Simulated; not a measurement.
# Rh3LaB2, a composed functional: a self-consistent calculation at fixed positions

Program: an electronic-structure code (development build), plane waves with its own PAW datasets. The cell is disordered. It was generated, and needn't be a real material.

## Input

Lengths are in Å, energies in eV and positions fractional. Keys for the starting density, mixing and convergence are left out.

```yaml
crystal:
  lattice:
    - [4.920159, -0.877387, 0.162116]
    - [0.561909, 4.650101, -0.500568]
    - [-0.705324, 0.471973, 3.629564]
  atoms:
    - { symbol: Rh, position: [0.995675, 0.819122, 0.352317] }
    - { symbol: Rh, position: [0.283247, 0.762773, 0.947311] }
    - { symbol: Rh, position: [0.590648, 0.78296, 0.526658] }
    - { symbol: La, position: [0.342586, 0.272972, 0.584762] }
    - { symbol: B, position: [0.897321, 0.388129, 0.21473] }
    - { symbol: B, position: [0.763355, 0.071164, 0.949637] }
kpoints:
  mp_grid: { grid: [4, 4, 5], shift: [0.5, 0.5, 0.5] }
magnetization:
  spin_polarized: false
scf:
  occupations: { method: fermi_dirac }
  lower_state_search: "off"
hamiltonian:
  pseudopotentials: { kind: paw }
  xc:
    exchange: { pbe: { weight: 1.0, kappa: 0.588, mu: 0.231 } }
    correlation: pbe
basis:
  ecutwfc: 420
```

## Result

- Free energy: -25777.7601 eV per cell, -4296.2934 eV per atom (its zero depends on the PAW datasets)
- Energy extrapolated to zero smearing: -25777.6773 eV per cell
- Valence electrons: 68
- k-points at the start of the run: 40
- Spin: not polarised

Electrons near each atom are the smooth valence density's integral over a sphere (radii in Å: Rh 1.40, La 1.40, B 1.15). The spheres may overlap, only waves up to 11 Å⁻¹ are summed, and the values aren't ionic charges.

| Atom | Electrons |
|---|---|
| Rh 1 | 17.04 |
| Rh 2 | 16.88 |
| Rh 3 | 16.96 |
| La 4 | 8.68 |
| B 5 | 2.67 |
| B 6 | 2.86 |

Long-wave Fourier components of the smooth valence density, as its integral over the cell times exp(-iG·r), in electrons:

| h k l | d, Å | Re | Im |
|---|---|---|---|
| 1 0 0 | 4.913 | -2.78 | -8.36 |
| 0 1 0 | 4.702 | 9.10 | 30.8 |
| 0 0 1 | 3.668 | -10.5 | -2.09 |
| 1 -1 0 | 3.504 | -0.03 | 1.54 |
| 1 1 0 | 3.299 | 4.45 | 2.01 |
| 1 0 -1 | 3.226 | -2.21 | 2.14 |
| 0 1 -1 | 2.909 | -6.39 | -1.44 |
| 0 1 1 | 2.876 | 1.15 | -5.16 |
| 1 0 1 | 2.717 | 6.40 | -22.5 |
| 1 -1 -1 | 2.697 | -9.89 | 3.18 |
| 1 1 -1 | 2.624 | 8.80 | -0.34 |
| 2 0 0 | 2.456 | 2.73 | -0.47 |
| 1 -1 1 | 2.397 | -23.1 | -4.09 |
| 0 2 0 | 2.351 | -22.7 | 11.8 |

This state isn't known to be the ground state.
